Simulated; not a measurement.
# Ru3CB2, a composed functional: a self-consistent calculation at fixed positions

Program: an electronic-structure code (development build), plane waves with its own PAW datasets. The cell is a known structure type with other elements put in, at an estimated volume. It was generated, and needn't be a real material.

## Input

Lengths are in Å, energies in eV and positions fractional. Keys for the starting density, mixing and convergence are left out.

```yaml
crystal:
  lattice:
    - [2.479381, 4.294411, 0.0]
    - [-2.479381, 4.294411, 0.0]
    - [0.0, 0.0, 2.749701]
  atoms:
    - { symbol: Ru, position: [0.5, 0.5, 0.5] }
    - { symbol: Ru, position: [0.5, 0.0, 0.5] }
    - { symbol: Ru, position: [0.0, 0.5, 0.5] }
    - { symbol: C, position: [0.0, 0.0, 0.0] }
    - { symbol: B, position: [0.3333, 0.3334, 0.0] }
    - { symbol: B, position: [0.6666, 0.6667, 0.0] }
kpoints:
  mp_grid: { grid: [3, 3, 4], shift: [0, 0, 0] }
magnetization:
  spin_polarized: false
scf:
  occupations: { method: fermi_dirac }
hamiltonian:
  pseudopotentials: { kind: paw }
  xc: { exchange: pbe, correlation: pbe, exx: { coeff: 0.204 } }
basis:
  ecutwfc: 420
```

## Result

The hybrid ran on the mesh above. Its free energy and density were then corrected to a 4×4×7 mesh, by adding the change that a PBE run showed between the two meshes.

- Free energy: -18191.2171 eV per cell, -3031.8695 eV per atom (its zero depends on the PAW datasets)
- Valence electrons: 58
- k-points at the start of the run: 12
- Spin: not polarised

Electrons near each atom are the smooth valence density's integral over a sphere (radii in Å: Ru 1.40, C 1.06, B 1.15). The spheres may overlap, only waves up to 11 Å⁻¹ are summed, and the values aren't ionic charges.

| Atom | Electrons |
|---|---|
| Ru 1 | 16.36 |
| Ru 2 | 16.36 |
| Ru 3 | 16.36 |
| C 4 | 3.01 |
| B 5 | 4.20 |
| B 6 | 4.20 |

Long-wave Fourier components of the smooth valence density, as its integral over the cell times exp(-iG·r), in electrons:

| h k l | d, Å | Re | Im |
|---|---|---|---|
| 0 1 0 | 4.294 | -11.4 | 0.00 |
| 1 0 0 | 4.294 | -11.4 | 0.00 |
| 1 1 0 | 4.294 | -11.4 | 0.00 |
| 0 0 1 | 2.750 | -22.2 | 0.00 |
| 1 -1 0 | 2.479 | -4.25 | 0.00 |
| 1 2 0 | 2.479 | -4.25 | 0.00 |
| 2 1 0 | 2.479 | -4.25 | 0.00 |
| 0 1 1 | 2.316 | 7.75 | 0.00 |
| 0 1 -1 | 2.316 | 7.75 | 0.00 |
| 1 0 1 | 2.316 | 7.75 | 0.00 |
| 1 0 -1 | 2.316 | 7.75 | 0.00 |
| 1 1 1 | 2.316 | 7.75 | 0.00 |
| 1 1 -1 | 2.316 | 7.75 | 0.00 |
| 0 2 0 | 2.147 | 20.0 | 0.00 |

This state isn't known to be the ground state.
